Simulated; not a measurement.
# Cu4BaAs2, HSE06: a self-consistent calculation at fixed positions

Program: an electronic-structure code (development build), plane waves with its own PAW datasets. The cell matches entry 1521018 of the Crystallography Open Database, at 1.035 times its volume per atom.

## Input

Lengths are in Å, energies in eV and positions fractional. Keys for the starting density, mixing and convergence are left out.

```yaml
crystal:
  lattice:
    - [2.141637, 3.709422, 0.0]
    - [-2.141637, 3.709422, 0.0]
    - [0.0, -2.472948, 8.253274]
  atoms:
    - { symbol: Cu, position: [0.1438, 0.1438, 0.4314] }
    - { symbol: Cu, position: [0.8562, 0.8562, 0.5686] }
    - { symbol: Cu, position: [0.4423, 0.4423, 0.3269] }
    - { symbol: Cu, position: [0.5577, 0.5577, 0.6731] }
    - { symbol: Ba, position: [0.0, 0.0, 0.0] }
    - { symbol: As, position: [0.2436, 0.2436, 0.7308] }
    - { symbol: As, position: [0.7564, 0.7564, 0.2692] }
kpoints:
  mp_grid: { grid: [3, 3, 2], shift: [0, 0, 0] }
magnetization:
  spin_polarized: false
scf:
  occupations: { method: fermi_dirac }
hamiltonian:
  pseudopotentials: { kind: paw }
  xc: hse06
basis:
  ecutwfc: 420
```

## Result

The hybrid ran on the mesh above. Its free energy and density were then corrected to a 5×5×2 mesh, by adding the change that a PBE run showed between the two meshes.

- Free energy: -42168.7188 eV per cell, -6024.1027 eV per atom (its zero depends on the PAW datasets)
- Valence electrons: 116
- k-points at the start of the run: 8
- Spin: not polarised

Electrons near each atom are the smooth valence density's integral over a sphere (radii in Å: Cu 1.40, Ba 1.40, As 1.40). The spheres may overlap, only waves up to 11 Å⁻¹ are summed, and the values aren't ionic charges.

| Atom | Electrons |
|---|---|
| Cu 1 | 18.56 |
| Cu 2 | 18.56 |
| Cu 3 | 18.61 |
| Cu 4 | 18.61 |
| Ba 5 | 7.42 |
| As 6 | 14.23 |
| As 7 | 14.23 |

Long-wave Fourier components of the smooth valence density, as its integral over the cell times exp(-iG·r), in electrons:

| h k l | d, Å | Re | Im |
|---|---|---|---|
| 0 0 1 | 8.253 | -45.1 | 0.00 |
| 0 0 2 | 4.127 | -15.3 | 0.00 |
| 0 1 0 | 3.668 | -4.40 | 0.00 |
| 1 0 0 | 3.668 | -4.40 | 0.00 |
| 1 1 -1 | 3.668 | -4.40 | 0.00 |
| 0 1 -1 | 3.553 | -1.70 | 0.00 |
| 1 0 -1 | 3.553 | -1.70 | 0.00 |
| 1 1 0 | 3.553 | -1.69 | 0.00 |
| 0 1 1 | 3.182 | 1.39 | 0.00 |
| 1 0 1 | 3.182 | 1.39 | 0.00 |
| 1 1 -2 | 3.182 | 1.36 | 0.00 |
| 0 1 -2 | 2.969 | 8.62 | 0.00 |
| 1 0 -2 | 2.969 | 8.62 | 0.00 |
| 1 1 1 | 2.969 | 8.62 | 0.00 |

This state isn't known to be the ground state.
